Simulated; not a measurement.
# Lu2Co2AlP, a composed functional: a self-consistent calculation at fixed positions

Program: an electronic-structure code (development build), plane waves with its own PAW datasets. The cell is disordered. It was generated, and needn't be a real material.

## Input

Lengths are in Å, energies in eV and positions fractional. Keys for the starting density, mixing and convergence are left out.

```yaml
crystal:
  lattice:
    - [4.169261, 0.890598, 0.617891]
    - [1.015562, 5.313742, -0.439385]
    - [-0.600682, -1.012583, 5.910183]
  atoms:
    - { symbol: Lu, position: [0.719942, 0.475004, 0.763296] }
    - { symbol: Lu, position: [0.987748, 0.945926, 0.027333] }
    - { symbol: Co, position: [0.429435, 0.07726, 0.759129] }
    - { symbol: Co, position: [0.341109, 0.412048, 0.153677] }
    - { symbol: Al, position: [0.169571, 0.772275, 0.532026] }
    - { symbol: P, position: [0.244176, 0.166009, 0.407759] }
kpoints:
  mp_grid: { grid: [5, 4, 3], shift: [0.5, 0.5, 0.5] }
magnetization:
  spin_polarized: false
scf:
  occupations: { method: fermi_dirac }
  lower_state_search: "off"
hamiltonian:
  pseudopotentials: { kind: paw }
  xc: { exchange: { rpbe: 0.35, b88: 0.65 }, correlation: pbesol }
basis:
  ecutwfc: 420
```

## Result

- Free energy: -41126.1225 eV per cell, -6854.3537 eV per atom (its zero depends on the PAW datasets)
- Energy extrapolated to zero smearing: -41126.0097 eV per cell
- Valence electrons: 92
- k-points at the start of the run: 30
- Spin: not polarised

Electrons near each atom are the smooth valence density's integral over a sphere (radii in Å: Lu 1.40, Co 1.39, Al 1.40, P 1.39). The spheres may overlap, only waves up to 11 Å⁻¹ are summed, and the values aren't ionic charges.

| Atom | Electrons |
|---|---|
| Lu 1 | 22.86 |
| Lu 2 | 22.90 |
| Co 3 | 16.70 |
| Co 4 | 16.51 |
| Al 5 | 2.11 |
| P 6 | 4.55 |

Long-wave Fourier components of the smooth valence density, as its integral over the cell times exp(-iG·r), in electrons:

| h k l | d, Å | Re | Im |
|---|---|---|---|
| 0 0 1 | 5.773 | 28.3 | 19.3 |
| 0 1 0 | 4.827 | 1.53 | -12.5 |
| 0 1 -1 | 4.371 | 6.35 | 3.47 |
| 1 0 0 | 3.970 | -3.98 | -1.12 |
| 1 1 0 | 3.896 | 9.38 | 3.09 |
| 1 0 1 | 3.471 | -10.0 | -14.0 |
| 1 1 -1 | 3.415 | -10.8 | 23.4 |
| 0 1 1 | 3.271 | 11.7 | 1.97 |
| 1 0 -1 | 3.103 | 33.1 | 10.4 |
| 1 1 1 | 3.071 | 43.3 | 4.77 |
| 0 0 2 | 2.887 | -16.5 | -11.6 |
| 0 1 -2 | 2.865 | 26.0 | 11.7 |
| 1 -1 1 | 2.619 | 47.9 | -20.8 |
| 1 -1 0 | 2.610 | 20.0 | -24.7 |

This state isn't known to be the ground state.
